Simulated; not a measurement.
# H2, a composed functional: a self-consistent calculation at fixed positions

Program: an electronic-structure code (development build), plane waves with its own PAW datasets. The cell matches entry 1526564 of the Crystallography Open Database, at 1.016 times its volume per atom.

## Input

Lengths are in Å, energies in eV and positions fractional. Keys for the starting density, mixing and convergence are left out.

```yaml
crystal:
  lattice:
    - [2.02564853, 0.0, 0.0]
    - [-1.01282426, 1.75426189, 0.0]
    - [0.0, 0.0, 3.25410634]
  atoms:
    - { symbol: H, position: [0.3333, 0.6667, 0.25] }
    - { symbol: H, position: [0.6666, 0.3333, 0.75] }
kpoints:
  mp_grid: { grid: [10, 10, 6], shift: [0.0, 0.0, 0.5] }
magnetization:
  spin_polarized: false
scf:
  occupations: { method: fermi_dirac }
  lower_state_search: "off"
hamiltonian:
  pseudopotentials: { kind: paw }
  xc: { exchange: r2scan, correlation: pbesol }
basis:
  ecutwfc: 500
```

## Result

- Free energy: -28.6389 eV per cell, -14.3195 eV per atom (its zero depends on the PAW datasets)
- Energy extrapolated to zero smearing: -28.6334 eV per cell
- Valence electrons: 2
- k-points at the start of the run: 93
- Spin: not polarised

Electrons near each atom are the smooth valence density's integral over a sphere (radii in Å: H 0.66). The spheres may overlap, only waves up to 11 Å⁻¹ are summed, and the values aren't ionic charges.

| Atom | Electrons |
|---|---|
| H 1 | 0.42 |
| H 2 | 0.42 |

Long-wave Fourier components of the smooth valence density, as its integral over the cell times exp(-iG·r), in electrons:

| h k l | d, Å | Re | Im |
|---|---|---|---|
| 1 -1 0 | 1.754 | -0.24 | 0.00 |
| 1 0 0 | 1.754 | -0.24 | 0.00 |
| 0 1 0 | 1.754 | -0.24 | 0.00 |
| 0 0 2 | 1.627 | -0.37 | 0.00 |
| 1 0 1 | 1.544 | -0.29 | 0.00 |
| 1 0 -1 | 1.544 | 0.29 | 0.00 |
| 1 -1 1 | 1.544 | 0.29 | 0.00 |
| 1 -1 -1 | 1.544 | -0.29 | 0.00 |
| 0 1 1 | 1.544 | 0.29 | 0.00 |
| 0 1 -1 | 1.544 | -0.29 | 0.00 |
| 1 0 2 | 1.193 | 0.09 | 0.00 |
| 1 0 -2 | 1.193 | 0.09 | 0.00 |
| 1 -1 2 | 1.193 | 0.09 | 0.00 |
| 1 -1 -2 | 1.193 | 0.09 | 0.00 |

This state isn't known to be the ground state.
